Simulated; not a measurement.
# GaHSiCa, a composed functional: a self-consistent calculation at fixed positions

Program: an electronic-structure code (development build), plane waves with its own PAW datasets. The cell is a crystal's, with a point defect. It was generated, and needn't be a real material.

## Input

Lengths are in Å, energies in eV and positions fractional. Keys for the starting density, mixing and convergence are left out.

```yaml
crystal:
  lattice:
    - [2.054216, 3.656198, 0.04738]
    - [-1.94449, 3.592848, -0.003407]
    - [0.058722, 0.029355, 4.713474]
  atoms:
    - { symbol: Ga, position: [0.668342, 0.668709, 0.56671] }
    - { symbol: H, position: [0.661927, 0.638787, 0.932696] }
    - { symbol: Si, position: [0.358142, 0.31292, 0.413131] }
    - { symbol: Ca, position: [0.993498, 0.01967, 0.988586] }
kpoints:
  mp_grid: { grid: [5, 5, 4], shift: [0.0, 0.5, 0.5] }
magnetization:
  spin_polarized: false
scf:
  occupations: { method: fermi_dirac }
  lower_state_search: "off"
hamiltonian:
  pseudopotentials: { kind: paw }
  xc: { exchange: r2scan, correlation: pbe }
basis:
  ecutwfc: 500
```

## Result

- Free energy: -6268.3916 eV per cell, -1567.0979 eV per atom (its zero depends on the PAW datasets)
- Energy extrapolated to zero smearing: -6268.3914 eV per cell
- Valence electrons: 28
- k-points at the start of the run: 50
- Spin: not polarised

Electrons near each atom are the smooth valence density's integral over a sphere (radii in Å: Ga 1.40, H 0.66, Si 1.40, Ca 1.40). The spheres may overlap, only waves up to 11 Å⁻¹ are summed, and the values aren't ionic charges.

| Atom | Electrons |
|---|---|
| Ga 1 | 12.29 |
| H 2 | 0.70 |
| Si 3 | 3.41 |
| Ca 4 | 8.43 |

Long-wave Fourier components of the smooth valence density, as its integral over the cell times exp(-iG·r), in electrons:

| h k l | d, Å | Re | Im |
|---|---|---|---|
| 0 0 1 | 4.712 | -3.87 | 4.06 |
| 1 1 0 | 3.623 | 0.08 | -8.26 |
| 1 0 0 | 3.546 | -0.06 | 8.23 |
| 0 1 0 | 3.455 | 0.23 | 6.83 |
| 1 1 1 | 2.889 | 13.7 | 3.84 |
| 1 0 1 | 2.872 | 5.70 | -6.89 |
| 1 1 -1 | 2.856 | 5.86 | 6.50 |
| 0 1 -1 | 2.808 | 12.7 | -5.11 |
| 1 0 -1 | 2.796 | 13.0 | -4.44 |
| 0 1 1 | 2.765 | 5.19 | -7.84 |
| 0 0 2 | 2.356 | 10.2 | -4.50 |
| 2 1 0 | 2.096 | 11.5 | -0.29 |
| 1 2 0 | 2.040 | 11.1 | -0.81 |
| 1 -1 0 | 1.998 | 10.8 | 0.52 |

This state isn't known to be the ground state.
